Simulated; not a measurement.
# BaMoP2O8, r2SCAN: a self-consistent calculation at fixed positions

Program: an electronic-structure code (development build), plane waves with its own PAW datasets. The cell matches entry 1001653 of the Crystallography Open Database, at 1.019 times its volume per atom.

## Input

Lengths are in Å, energies in eV and positions fractional. Keys for the starting density, mixing and convergence are left out.

```yaml
crystal:
  lattice:
    - [4.131043, 2.654262, 0.0]
    - [4.131043, -2.654262, 0.0]
    - [0.655091, 0.0, -7.8373]
  atoms:
    - { symbol: Ba, position: [0.0, 0.0, 0.0] }
    - { symbol: Mo, position: [0.0, 0.0, 0.5] }
    - { symbol: P, position: [0.6294, 0.6294, 0.7101] }
    - { symbol: P, position: [0.3706, 0.3706, 0.2899] }
    - { symbol: O, position: [0.2852, 0.7632, 0.6877] }
    - { symbol: O, position: [0.2368, 0.7148, 0.3123] }
    - { symbol: O, position: [0.7148, 0.2368, 0.3123] }
    - { symbol: O, position: [0.7632, 0.2852, 0.6877] }
    - { symbol: O, position: [0.7652, 0.7652, 0.5608] }
    - { symbol: O, position: [0.2348, 0.2348, 0.4392] }
    - { symbol: O, position: [0.6862, 0.6862, 0.8878] }
    - { symbol: O, position: [0.3138, 0.3138, 0.1122] }
kpoints:
  mp_grid: { grid: [4, 4, 3], shift: [0.0, 0.0, 0.0] }
magnetization:
  spin_polarized: false
scf:
  occupations: { method: cold, width: 0.0225 }
  lower_state_search: "off"
hamiltonian:
  pseudopotentials: { kind: paw }
  xc: r2scan
basis:
  ecutwfc: 500
```

## Result

- Free energy: -17008.4386 eV per cell, -1417.3699 eV per atom (its zero depends on the PAW datasets)
- Energy extrapolated to zero smearing: -17008.4381 eV per cell
- Valence electrons: 82
- k-points at the start of the run: 17
- Spin: not polarised

Electrons near each atom are the smooth valence density's integral over a sphere (radii in Å: Ba 1.40, Mo 1.40, P 1.39, O 0.95). The spheres may overlap, only waves up to 11 Å⁻¹ are summed, and the values aren't ionic charges.

| Atom | Electrons |
|---|---|
| Ba 1 | 7.30 |
| Mo 2 | 12.98 |
| P 3 | 9.63 |
| P 4 | 9.63 |
| O 5 | 5.94 |
| O 6 | 5.94 |
| O 7 | 5.94 |
| O 8 | 5.94 |
| O 9 | 5.95 |
| O 10 | 5.95 |
| O 11 | 5.91 |
| O 12 | 5.91 |

Long-wave Fourier components of the smooth valence density, as its integral over the cell times exp(-iG·r), in electrons:

| h k l | d, Å | Re | Im |
|---|---|---|---|
| 0 0 1 | 7.837 | -17.0 | 0.00 |
| 0 1 0 | 4.462 | 7.45 | 0.00 |
| 1 0 0 | 4.462 | 7.45 | 0.00 |
| 1 1 0 | 4.117 | 17.1 | 0.00 |
| 0 1 1 | 3.955 | -20.6 | 0.00 |
| 1 0 1 | 3.955 | -20.6 | 0.00 |
| 0 0 2 | 3.919 | 4.70 | 0.00 |
| 1 0 -1 | 3.804 | 6.35 | 0.00 |
| 0 1 -1 | 3.804 | 6.35 | 0.00 |
| 1 1 1 | 3.776 | 6.13 | 0.00 |
| 1 1 -1 | 3.526 | -20.9 | 0.00 |
| 0 1 2 | 3.012 | 12.7 | 0.00 |
| 1 0 2 | 3.012 | 12.7 | 0.00 |
| 1 1 2 | 2.964 | -6.12 | 0.00 |

This state isn't known to be the ground state.
